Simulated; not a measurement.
# MnSe, HSE06: a self-consistent calculation at fixed positions

Program: an electronic-structure code (development build), plane waves with its own PAW datasets. The cell is a known structure type with other elements put in, then strained and with its atoms displaced. It was generated, and needn't be a real material.

## Input

Lengths are in Å, energies in eV and positions fractional. Keys for the starting density, mixing and convergence are left out.

```yaml
crystal:
  lattice:
    - [0.018317, 2.659345, 2.681929]
    - [2.683636, -0.009269, 2.709515]
    - [2.653507, 2.656802, 0.02086]
  atoms:
    - { symbol: Mn, position: [0.494992, 0.51241, 0.497325], spin: 4.5 }
    - { symbol: Se, position: [0.981314, 0.993828, 0.993665] }
kpoints:
  mp_grid: { grid: [4, 4, 4], shift: [0, 0, 0] }
magnetization:
  spin_polarized: true
scf:
  occupations: { method: fermi_dirac }
hamiltonian:
  pseudopotentials: { kind: paw }
  xc: hse06
basis:
  ecutwfc: 420
```

## Result

The hybrid ran on the mesh above. Its free energy and density were then corrected to a 6×6×6 mesh, by adding the change that a PBE run showed between the two meshes.

- Free energy: -9370.3594 eV per cell, -4685.1797 eV per atom (its zero depends on the PAW datasets)
- Valence electrons: 31
- k-points at the start of the run: 36
- Spin: collinear
- Total spin moment of the cell: about 5.1 μB

Electrons near each atom are the smooth valence density's integral over a sphere (radii in Å: Mn 1.40, Se 1.40). The spheres may overlap, only waves up to 11 Å⁻¹ are summed, and the values aren't ionic charges. The spin moments are the program's own, from other spheres that don't overlap.

| Atom | Electrons | Spin moment, μB |
|---|---|---|
| Mn 1 | 13.93 | 4.48 |
| Se 2 | 15.32 | 0.14 |

Long-wave Fourier components of the smooth valence density, as the integral over the cell of the density times exp(-iG·r), in electrons:

| h k l | d, Å | Re | Im |
|---|---|---|---|
| 0 1 0 | 3.108 | 0.73 | 1.27 |
| 1 1 1 | 3.093 | 0.48 | 2.51 |
| 1 0 0 | 3.065 | 0.61 | 0.98 |
| 0 0 1 | 3.061 | 0.67 | 0.27 |
| 1 1 0 | 2.685 | 19.6 | 1.12 |
| 1 0 1 | 2.663 | 19.5 | 2.03 |
| 0 1 1 | 2.659 | 19.5 | 0.20 |
| 1 2 1 | 1.907 | 14.4 | 0.93 |
| 0 1 -1 | 1.893 | 14.5 | -0.69 |
| 2 1 1 | 1.888 | 14.1 | 2.26 |
| 1 -1 0 | 1.886 | 14.4 | 1.35 |
| 1 1 2 | 1.877 | 14.2 | 1.60 |
| 1 0 -1 | 1.872 | 14.3 | 0.66 |
| 1 2 0 | 1.626 | 0.08 | 1.93 |

This state isn't known to be the ground state. The atoms' spin moments are those before the correction to the finer mesh.
